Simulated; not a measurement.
# Ge2I4, r2SCAN: a self-consistent calculation at fixed positions

Program: an electronic-structure code (development build), plane waves with its own PAW datasets. The cell is a known structure type with other elements put in, then strained and with its atoms displaced. It was generated, and needn't be a real material.

## Input

Lengths are in Å, energies in eV and positions fractional. Keys for the starting density, mixing and convergence are left out.

```yaml
crystal:
  lattice:
    - [4.593706, 0.052949, -0.0981]
    - [1.119818, 6.941954, -0.027758]
    - [1.960845, 0.911158, 7.219218]
  atoms:
    - { symbol: Ge, position: [0.607768, 0.143809, 0.963971] }
    - { symbol: Ge, position: [0.387311, 0.86101, 0.038145] }
    - { symbol: I, position: [0.446202, 0.233911, 0.657391] }
    - { symbol: I, position: [0.551971, 0.772095, 0.34189] }
    - { symbol: I, position: [0.18996, 0.296509, 0.192593] }
    - { symbol: I, position: [0.827454, 0.689729, 0.803112] }
kpoints:
  mp_grid: { grid: [4, 3, 3], shift: [0.0, 0.5, 0.5] }
magnetization:
  spin_polarized: false
scf:
  occupations: { method: fermi_dirac }
  lower_state_search: "off"
hamiltonian:
  pseudopotentials: { kind: paw }
  xc: r2scan
basis:
  ecutwfc: 500
```

## Result

- Free energy: -38717.8574 eV per cell, -6452.9762 eV per atom (its zero depends on the PAW datasets)
- Energy extrapolated to zero smearing: -38717.8199 eV per cell
- Valence electrons: 96
- k-points at the start of the run: 19
- Spin: not polarised

Electrons near each atom are the smooth valence density's integral over a sphere (radii in Å: Ge 1.40, I 1.40). The spheres may overlap, only waves up to 11 Å⁻¹ are summed, and the values aren't ionic charges.

| Atom | Electrons |
|---|---|
| Ge 1 | 12.94 |
| Ge 2 | 12.86 |
| I 3 | 15.09 |
| I 4 | 15.09 |
| I 5 | 15.12 |
| I 6 | 15.07 |

Long-wave Fourier components of the smooth valence density, as the integral over the cell of the density times exp(-iG·r), in electrons:

| h k l | d, Å | Re | Im |
|---|---|---|---|
| 0 0 1 | 7.260 | 18.6 | -0.03 |
| 0 1 0 | 6.878 | 9.73 | -0.72 |
| 0 1 1 | 5.325 | 12.5 | -2.37 |
| 0 1 -1 | 4.716 | 6.81 | 1.05 |
| 1 0 0 | 4.417 | -31.3 | -0.99 |
| 1 0 1 | 4.207 | -18.0 | 0.75 |
| 1 1 0 | 3.975 | -35.2 | 0.43 |
| 1 1 1 | 3.963 | -28.2 | 0.16 |
| 0 0 2 | 3.630 | -8.46 | -0.77 |
| 1 -1 0 | 3.502 | 0.84 | -2.13 |
| 1 0 -1 | 3.451 | 15.6 | -1.80 |
| 0 2 0 | 3.439 | -43.3 | -0.59 |
| 0 1 2 | 3.384 | -10.5 | -0.78 |
| 1 -1 1 | 3.304 | 16.5 | -1.67 |

This state isn't known to be the ground state.
